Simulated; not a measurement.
# PdCs2Au6, a composed functional: a self-consistent calculation at fixed positions

Program: an electronic-structure code (development build), plane waves with its own PAW datasets. The cell is a known structure type with other elements put in, at an estimated volume. It was generated, and needn't be a real material.

## Input

Lengths are in Å, energies in eV and positions fractional. Keys for the starting density, mixing and convergence are left out.

```yaml
crystal:
  lattice:
    - [0.0, 4.741732, 4.741732]
    - [4.741732, 0.0, 4.741732]
    - [4.741732, 4.741732, 0.0]
  atoms:
    - { symbol: Pd, position: [0.0, 0.0, 0.0] }
    - { symbol: Cs, position: [0.25, 0.25, 0.25] }
    - { symbol: Cs, position: [0.75, 0.75, 0.75] }
    - { symbol: Au, position: [0.76201, 0.23799, 0.23799] }
    - { symbol: Au, position: [0.23799, 0.76201, 0.23799] }
    - { symbol: Au, position: [0.23799, 0.76201, 0.76201] }
    - { symbol: Au, position: [0.76201, 0.23799, 0.76201] }
    - { symbol: Au, position: [0.23799, 0.23799, 0.76201] }
    - { symbol: Au, position: [0.76201, 0.76201, 0.23799] }
kpoints:
  mp_grid: { grid: [2, 2, 2], shift: [0, 0, 0] }
magnetization:
  spin_polarized: false
scf:
  occupations: { method: cold, width: 0.0705 }
hamiltonian:
  pseudopotentials: { kind: paw }
  xc:
    exchange: pbe
    correlation: pbe
    exx: [{ coeff: 0.302, omega: 1.088 }, { coeff: 0.081 }]
basis:
  ecutwfc: 420
```

## Result

The hybrid ran on the mesh above. Its free energy and density were then corrected to a 4×4×4 mesh, by adding the change that a PBE run showed between the two meshes.

- Free energy: -97227.3757 eV per cell, -10803.0417 eV per atom (its zero depends on the PAW datasets)
- Valence electrons: 150
- k-points at the start of the run: 3
- Spin: not polarised

Electrons near each atom are the smooth valence density's integral over a sphere (radii in Å: Pd 1.40, Cs 1.40, Au 1.40). The spheres may overlap, only waves up to 11 Å⁻¹ are summed, and the values aren't ionic charges.

| Atom | Electrons |
|---|---|
| Pd 1 | 18.97 |
| Cs 2 | 6.75 |
| Cs 3 | 6.75 |
| Au 4 | 18.01 |
| Au 5 | 18.01 |
| Au 6 | 18.01 |
| Au 7 | 18.01 |
| Au 8 | 18.01 |
| Au 9 | 18.01 |

Long-wave Fourier components of the smooth valence density, as its integral over the cell times exp(-iG·r), in electrons:

| h k l | d, Å | Re | Im |
|---|---|---|---|
| 0 0 1 | 5.475 | 23.1 | 0.00 |
| 0 1 0 | 5.475 | 23.1 | 0.00 |
| 1 0 0 | 5.475 | 23.1 | 0.00 |
| 1 1 1 | 5.475 | 23.1 | 0.00 |
| 0 1 1 | 4.742 | 35.1 | 0.00 |
| 1 0 1 | 4.742 | 35.1 | 0.00 |
| 1 1 0 | 4.742 | 35.1 | 0.00 |
| 0 1 -1 | 3.353 | -5.32 | 0.00 |
| 1 0 -1 | 3.353 | -5.32 | 0.00 |
| 1 1 2 | 3.353 | -5.32 | 0.00 |
| 1 2 1 | 3.353 | -5.32 | 0.00 |
| 1 -1 0 | 3.353 | -5.32 | 0.00 |
| 2 1 1 | 3.353 | -5.32 | 0.00 |
| 0 1 2 | 2.859 | 9.47 | 0.00 |

This state isn't known to be the ground state.
